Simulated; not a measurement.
# B, PBE: a self-consistent calculation at fixed positions

Program: an electronic-structure code (development build), plane waves with its own PAW datasets. The system is an isolated atom, molecule or cluster in a periodic box.

## Input

Lengths are in Å, energies in eV and positions fractional. Keys for the starting density, mixing and convergence are left out.

```yaml
crystal:
  lattice:
    - [7.30276, 0.0, 0.0]
    - [0.0, 7.26988, 0.0]
    - [0.0, 0.0, 7.756015]
  atoms:
    - { symbol: B, position: [0.677552, 0.590049, 0.1204] }
kpoints:
  mp_grid: { grid: [1, 1, 1], shift: [0.0, 0.0, 0.0] }
magnetization:
  spin_polarized: false
scf:
  occupations: { method: fermi_dirac }
  lower_state_search: "off"
hamiltonian:
  pseudopotentials: { kind: paw }
  xc: pbe
basis:
  ecutwfc: 420
```

## Result

- Free energy: -149.4698 eV per cell, -149.4698 eV per atom (its zero depends on the PAW datasets)
- Energy extrapolated to zero smearing: -149.3347 eV per cell
- Valence electrons: 3
- k-points at the start of the run: 1
- Spin: not polarised

Electrons near each atom are the smooth valence density's integral over a sphere (radii in Å: B 1.15). The spheres may overlap, only waves up to 11 Å⁻¹ are summed, and the values aren't ionic charges.

| Atom | Electrons |
|---|---|
| B 1 | 1.88 |

Long-wave Fourier components of the smooth valence density, as its integral over the cell times exp(-iG·r), in electrons:

| h k l | d, Å | Re | Im |
|---|---|---|---|
| 0 0 1 | 7.756 | 1.86 | -1.76 |
| 1 0 0 | 7.303 | -1.10 | 2.26 |
| 0 1 0 | 7.270 | -2.12 | 1.35 |
| 1 0 1 | 5.317 | 0.64 | 2.06 |
| 1 0 -1 | 5.317 | -2.02 | 0.76 |
| 0 1 1 | 5.304 | -0.53 | 2.09 |
| 0 1 -1 | 5.304 | -2.12 | -0.41 |
| 1 1 0 | 5.152 | -0.23 | -2.11 |
| 1 -1 0 | 5.152 | 1.81 | -1.11 |
| 1 1 1 | 4.292 | -1.40 | -1.19 |
| 1 1 -1 | 4.292 | 1.10 | -1.47 |
| 1 -1 1 | 4.292 | 0.48 | -1.77 |
| 1 -1 -1 | 4.292 | 1.80 | 0.38 |
| 0 0 2 | 3.878 | 0.10 | -1.64 |

This state isn't known to be the ground state.
